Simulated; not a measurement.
# Ca2Ba2C2O6Ir, PBE +U: a self-consistent calculation at fixed positions

Program: an electronic-structure code (development build), plane waves with its own PAW datasets. The cell is a crystal's, with a point defect. It was generated, and needn't be a real material.

## Input

Lengths are in Å, energies in eV and positions fractional. Keys for the starting density, mixing and convergence are left out.

```yaml
crystal:
  lattice:
    - [5.616175, 0.058036, 0.002923]
    - [-2.757827, 4.736522, 0.010086]
    - [0.007069, 0.032249, 13.590315]
  atoms:
    - { symbol: Ca, position: [0.328814, 0.661015, 0.305284] }
    - { symbol: Ca, position: [0.669939, 0.332186, 0.805761] }
    - { symbol: Ba, position: [0.340242, 0.666817, 0.002614] }
    - { symbol: Ba, position: [0.674479, 0.339258, 0.498435] }
    - { symbol: C, position: [0.012249, 0.00377, 0.421806] }
    - { symbol: C, position: [0.00458, 0.002397, 0.921891] }
    - { symbol: O, position: [0.13514, 0.856546, 0.425392] }
    - { symbol: O, position: [0.276041, 0.137936, 0.924805] }
    - { symbol: O, position: [0.136121, 0.273304, 0.426429] }
    - { symbol: O, position: [0.86495, 0.140086, 0.925311] }
    - { symbol: O, position: [0.726711, 0.865319, 0.42425] }
    - { symbol: O, position: [0.858218, 0.723214, 0.924932] }
    - { symbol: Ir, position: [0.286896, 0.74296, 0.659686] }
kpoints:
  mp_grid: { grid: [4, 4, 2], shift: [0.0, 0.0, 0.0] }
magnetization:
  spin_polarized: false
scf:
  occupations: { method: gaussian, width: 0.0155 }
  lower_state_search: "off"
hamiltonian:
  pseudopotentials: { kind: paw }
  xc: pbe
  hubbard:
    projectors: all-electron-ortho-atomic
    sites: [{ species: Ir, l: d, u_eff: 1.85 }]
basis:
  ecutwfc: 420
```

## Result

- Free energy: -31376.3014 eV per cell, -2413.5616 eV per atom (its zero depends on the PAW datasets)
- Energy extrapolated to zero smearing: -31376.3010 eV per cell
- Valence electrons: 101
- k-points at the start of the run: 20
- Spin: not polarised

Electrons near each atom are the smooth valence density's integral over a sphere (radii in Å: Ca 1.40, Ba 1.40, C 1.06, O 0.95, Ir 1.40). The spheres may overlap, only waves up to 11 Å⁻¹ are summed, and the values aren't ionic charges.

| Atom | Electrons |
|---|---|
| Ca 1 | 8.27 |
| Ca 2 | 8.27 |
| Ba 3 | 7.29 |
| Ba 4 | 7.30 |
| C 5 | 5.55 |
| C 6 | 5.47 |
| O 7 | 5.91 |
| O 8 | 5.87 |
| O 9 | 5.93 |
| O 10 | 5.87 |
| O 11 | 5.79 |
| O 12 | 5.87 |
| Ir 13 | 15.59 |

Eigenvalues of the Hubbard occupation matrices (for one spin):

- Ir 13 5d: 0.57 0.91 0.91 0.94 0.96

Long-wave Fourier components of the smooth valence density, as its integral over the cell times exp(-iG·r), in electrons:

| h k l | d, Å | Re | Im |
|---|---|---|---|
| 0 0 1 | 13.590 | -8.98 | 13.9 |
| 0 0 2 | 6.795 | 19.7 | 30.0 |
| 1 0 0 | 4.883 | 1.79 | -13.5 |
| 1 -1 0 | 4.794 | -8.81 | 3.95 |
| 0 1 0 | 4.765 | 3.55 | 13.7 |
| 1 0 1 | 4.600 | -2.42 | 3.75 |
| 1 0 -1 | 4.590 | 4.37 | 9.04 |
| 0 0 3 | 4.530 | 13.0 | 1.37 |
| 1 -1 -1 | 4.523 | -3.90 | 10.0 |
| 1 -1 1 | 4.519 | 18.4 | -12.1 |
| 0 1 1 | 4.503 | 3.42 | -6.85 |
| 0 1 -1 | 4.490 | -2.53 | -6.45 |
| 1 0 2 | 3.971 | -0.37 | 17.6 |
| 1 0 -2 | 3.959 | 22.1 | -6.91 |

This state isn't known to be the ground state.
